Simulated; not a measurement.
# BTe, a composed functional: a self-consistent calculation at fixed positions

Program: an electronic-structure code (development build), plane waves with its own PAW datasets. The cell is a known structure type with other elements put in, then strained and with its atoms displaced. It was generated, and needn't be a real material.

## Input

Lengths are in Å, energies in eV and positions fractional. Keys for the starting density, mixing and convergence are left out.

```yaml
crystal:
  lattice:
    - [0.001038, 2.757696, 2.798201]
    - [2.762947, 0.059353, 2.739886]
    - [2.775258, 2.711693, 0.047041]
  atoms:
    - { symbol: B, position: [0.89089, 0.003567, 0.040697] }
    - { symbol: Te, position: [0.555881, 0.353252, 0.491898] }
kpoints:
  mp_grid: { grid: [6, 6, 6], shift: [0.5, 0.5, 0.0] }
magnetization:
  spin_polarized: false
scf:
  occupations: { method: fermi_dirac, width: 0.0681 }
  lower_state_search: "off"
hamiltonian:
  pseudopotentials: { kind: paw }
  xc: { exchange: { pbe: 0.59, rpbe: 0.41 }, correlation: lyp }
basis:
  ecutwfc: 420
```

## Result

- Free energy: -7133.4028 eV per cell, -3566.7014 eV per atom (its zero depends on the PAW datasets)
- Energy extrapolated to zero smearing: -7133.3972 eV per cell
- Valence electrons: 19
- k-points at the start of the run: 108
- Spin: not polarised

Electrons near each atom are the smooth valence density's integral over a sphere (radii in Å: B 1.15, Te 1.40). The spheres may overlap, only waves up to 11 Å⁻¹ are summed, and the values aren't ionic charges.

| Atom | Electrons |
|---|---|
| B 1 | 2.42 |
| Te 2 | 14.09 |

Long-wave Fourier components of the smooth valence density, as its integral over the cell times exp(-iG·r), in electrons:

| h k l | d, Å | Re | Im |
|---|---|---|---|
| 1 1 1 | 3.205 | -6.70 | -5.17 |
| 1 0 0 | 3.203 | -8.12 | 4.28 |
| 0 0 1 | 3.131 | -8.32 | -0.84 |
| 0 1 0 | 3.112 | -4.44 | -7.68 |
| 0 1 1 | 2.768 | 6.04 | 6.90 |
| 1 1 0 | 2.744 | 8.15 | 5.36 |
| 1 0 1 | 2.704 | 9.15 | -2.05 |
| 2 1 1 | 1.964 | 5.80 | 1.93 |
| 1 0 -1 | 1.953 | 5.53 | -1.96 |
| 1 2 1 | 1.945 | 0.49 | 5.87 |
| 1 1 2 | 1.939 | 4.78 | 3.61 |
| 1 -1 0 | 1.929 | 1.91 | -5.20 |
| 0 1 -1 | 1.890 | 3.89 | 4.30 |
| 2 1 0 | 1.673 | -4.54 | -0.76 |

This state isn't known to be the ground state.
